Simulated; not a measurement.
# Se4Bi4Cl4, a composed functional: a self-consistent calculation at fixed positions

Program: an electronic-structure code (development build), plane waves with its own PAW datasets. The cell is a known structure type with other elements put in, then strained and with its atoms displaced. It was generated, and needn't be a real material.

## Input

Lengths are in Å, energies in eV and positions fractional. Keys for the starting density, mixing and convergence are left out.

```yaml
crystal:
  lattice:
    - [8.064573, 0.11803, -0.165761]
    - [0.060844, 4.20298, 0.013993]
    - [-0.213692, 0.034993, 10.36862]
  atoms:
    - { symbol: Se, position: [0.818252, 0.249164, 0.953844] }
    - { symbol: Se, position: [0.673196, 0.760189, 0.452222] }
    - { symbol: Se, position: [0.324069, 0.252454, 0.54465] }
    - { symbol: Se, position: [0.17298, 0.758266, 0.048772] }
    - { symbol: Bi, position: [0.136051, 0.252498, 0.863569] }
    - { symbol: Bi, position: [0.348918, 0.741959, 0.368194] }
    - { symbol: Bi, position: [0.641536, 0.249491, 0.635871] }
    - { symbol: Bi, position: [0.857779, 0.760059, 0.131924] }
    - { symbol: Cl, position: [0.515235, 0.252889, 0.188979] }
    - { symbol: Cl, position: [0.983869, 0.758905, 0.695093] }
    - { symbol: Cl, position: [0.015934, 0.244656, 0.308656] }
    - { symbol: Cl, position: [0.475029, 0.752009, 0.804866] }
kpoints:
  mp_grid: { grid: [3, 4, 2], shift: [0.0, 0.5, 0.5] }
magnetization:
  spin_polarized: false
scf:
  occupations: { method: fermi_dirac }
  lower_state_search: "off"
hamiltonian:
  pseudopotentials: { kind: paw }
  xc: { exchange: { slater: 0.77, b88: 0.23 }, correlation: lyp }
basis:
  ecutwfc: 420
```

## Result

- Free energy: -73976.6970 eV per cell, -6164.7248 eV per atom (its zero depends on the PAW datasets)
- Energy extrapolated to zero smearing: -73976.6968 eV per cell
- Valence electrons: 152
- k-points at the start of the run: 12
- Spin: not polarised

Electrons near each atom are the smooth valence density's integral over a sphere (radii in Å: Se 1.40, Bi 1.40, Cl 1.28). The spheres may overlap, only waves up to 11 Å⁻¹ are summed, and the values aren't ionic charges.

| Atom | Electrons |
|---|---|
| Se 1 | 14.94 |
| Se 2 | 14.91 |
| Se 3 | 14.96 |
| Se 4 | 14.93 |
| Bi 5 | 12.61 |
| Bi 6 | 12.63 |
| Bi 7 | 12.63 |
| Bi 8 | 12.64 |
| Cl 9 | 6.07 |
| Cl 10 | 6.10 |
| Cl 11 | 6.09 |
| Cl 12 | 6.08 |

Long-wave Fourier components of the smooth valence density, as the integral over the cell of the density times exp(-iG·r), in electrons:

| h k l | d, Å | Re | Im |
|---|---|---|---|
| 0 0 1 | 10.362 | 0.00 | 0.09 |
| 1 0 0 | 8.057 | 0.47 | -0.28 |
| 1 0 -1 | 6.492 | 37.8 | 1.64 |
| 1 0 1 | 6.237 | 36.5 | 1.12 |
| 0 0 2 | 5.181 | 24.0 | -0.06 |
| 1 0 -2 | 4.442 | -9.05 | 0.01 |
| 1 0 2 | 4.278 | 7.26 | 0.83 |
| 0 1 0 | 4.202 | 1.77 | -0.09 |
| 2 0 0 | 4.028 | -20.3 | -1.00 |
| 0 1 1 | 3.904 | 26.7 | -0.45 |
| 0 1 -1 | 3.883 | -25.5 | 0.40 |
| 2 0 -1 | 3.808 | -12.1 | -1.36 |
| 1 1 0 | 3.771 | 2.00 | 1.97 |
| 2 0 1 | 3.703 | 12.9 | 0.81 |

This state isn't known to be the ground state.
